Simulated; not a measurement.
# ErCo2Si2, PBE: a self-consistent calculation at fixed positions

Program: an electronic-structure code (development build), plane waves with its own PAW datasets. The cell matches entry 2207083 of the Crystallography Open Database, at 0.987 times its volume per atom.

## Input

Lengths are in Å, energies in eV and positions fractional. Keys for the starting density, mixing and convergence are left out.

```yaml
crystal:
  lattice:
    - [0.0, 3.856534, 0.0]
    - [3.856534, 0.0, 0.0]
    - [1.928267, 1.928267, -4.830124]
  atoms:
    - { symbol: Er, position: [0.0, 0.0, 0.0] }
    - { symbol: Co, position: [0.75, 0.25, 0.5] }
    - { symbol: Co, position: [0.25, 0.75, 0.5] }
    - { symbol: Si, position: [0.3745, 0.3745, 0.251] }
    - { symbol: Si, position: [0.6255, 0.6255, 0.749] }
kpoints:
  mp_grid: { grid: [5, 5, 4], shift: [0.5, 0.5, 0.0] }
magnetization:
  spin_polarized: false
scf:
  occupations: { method: fermi_dirac }
  lower_state_search: "off"
hamiltonian:
  pseudopotentials: { kind: paw }
  xc: pbe
basis:
  ecutwfc: 420
```

## Result

- Free energy: -23613.7763 eV per cell, -4722.7553 eV per atom (its zero depends on the PAW datasets)
- Energy extrapolated to zero smearing: -23613.4834 eV per cell
- Valence electrons: 64
- k-points at the start of the run: 33
- Spin: not polarised

Electrons near each atom are the smooth valence density's integral over a sphere (radii in Å: Er 1.40, Co 1.39, Si 1.40). The spheres may overlap, only waves up to 11 Å⁻¹ are summed, and the values aren't ionic charges.

| Atom | Electrons |
|---|---|
| Er 1 | 20.14 |
| Co 2 | 17.16 |
| Co 3 | 17.16 |
| Si 4 | 3.90 |
| Si 5 | 3.90 |

Long-wave Fourier components of the smooth valence density, as its integral over the cell times exp(-iG·r), in electrons:

| h k l | d, Å | Re | Im |
|---|---|---|---|
| 0 0 1 | 4.830 | -11.8 | 0.00 |
| 0 1 0 | 3.582 | 13.8 | 0.00 |
| 0 1 1 | 3.582 | 13.8 | 0.00 |
| 1 0 0 | 3.582 | 13.8 | 0.00 |
| 1 0 1 | 3.582 | 13.8 | 0.00 |
| 1 1 1 | 2.727 | -8.78 | 0.00 |
| 1 -1 0 | 2.727 | -8.78 | 0.00 |
| 0 1 2 | 2.472 | 13.3 | 0.00 |
| 0 1 -1 | 2.472 | 13.3 | 0.00 |
| 1 0 2 | 2.472 | 13.3 | 0.00 |
| 1 0 -1 | 2.472 | 13.3 | 0.00 |
| 0 0 2 | 2.415 | 33.4 | 0.00 |
| 1 1 0 | 2.375 | 34.0 | 0.00 |
| 1 1 2 | 2.375 | 34.0 | 0.00 |

This state isn't known to be the ground state.
